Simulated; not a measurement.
# SmCu5, a composed functional: a self-consistent calculation at fixed positions

Program: an electronic-structure code (development build), plane waves with its own PAW datasets. The cell is strained, with displaced atoms. It was generated, and needn't be a real material.

## Input

Lengths are in Å, energies in eV and positions fractional. Keys for the starting density, mixing and convergence are left out.

```yaml
crystal:
  lattice:
    - [2.465578, 4.350632, 0.110554]
    - [-2.675529, 4.471848, 0.039233]
    - [0.057616, 0.069862, 4.09436]
  atoms:
    - { symbol: Sm, position: [0.990159, 0.994452, 0.071765] }
    - { symbol: Cu, position: [0.345279, 0.310573, 0.007103] }
    - { symbol: Cu, position: [0.636654, 0.678354, 0.950179] }
    - { symbol: Cu, position: [0.524025, 0.503384, 0.549394] }
    - { symbol: Cu, position: [0.490777, 0.040932, 0.522443] }
    - { symbol: Cu, position: [0.012735, 0.494591, 0.472807] }
kpoints:
  mp_grid: { grid: [4, 4, 5], shift: [0.0, 0.0, 0.0] }
magnetization:
  spin_polarized: false
scf:
  occupations: { method: fermi_dirac }
  lower_state_search: "off"
hamiltonian:
  pseudopotentials: { kind: paw }
  xc: { exchange: pbe, correlation: pbe }
basis:
  ecutwfc: 420
```

## Result

- Free energy: -41365.9144 eV per cell, -6894.3191 eV per atom (its zero depends on the PAW datasets)
- Energy extrapolated to zero smearing: -41365.4580 eV per cell
- Valence electrons: 111
- k-points at the start of the run: 42
- Spin: not polarised

Electrons near each atom are the smooth valence density's integral over a sphere (radii in Å: Sm 1.40, Cu 1.40). The spheres may overlap, only waves up to 11 Å⁻¹ are summed, and the values aren't ionic charges.

| Atom | Electrons |
|---|---|
| Sm 1 | 13.71 |
| Cu 2 | 18.77 |
| Cu 3 | 18.83 |
| Cu 4 | 18.87 |
| Cu 5 | 18.75 |
| Cu 6 | 18.70 |

Long-wave Fourier components of the smooth valence density, as its integral over the cell times exp(-iG·r), in electrons:

| h k l | d, Å | Re | Im |
|---|---|---|---|
| 0 1 0 | 4.532 | -19.1 | -4.55 |
| 1 1 0 | 4.405 | -20.9 | 0.86 |
| 1 0 0 | 4.347 | -25.2 | -0.21 |
| 0 0 1 | 4.091 | -5.91 | 3.96 |
| 1 1 1 | 3.052 | 14.7 | -1.36 |
| 0 1 -1 | 3.049 | 15.0 | 8.68 |
| 1 0 1 | 3.044 | -0.10 | -16.6 |
| 0 1 1 | 3.025 | 6.52 | -2.39 |
| 1 1 -1 | 2.947 | 3.36 | -0.76 |
| 1 0 -1 | 2.919 | 8.57 | 13.9 |
| 1 2 0 | 2.604 | 22.2 | 12.8 |
| 1 -1 0 | 2.568 | 20.6 | -3.60 |
| 2 1 0 | 2.498 | 20.2 | 8.99 |
| 0 2 0 | 2.266 | 25.1 | -6.53 |

This state isn't known to be the ground state.
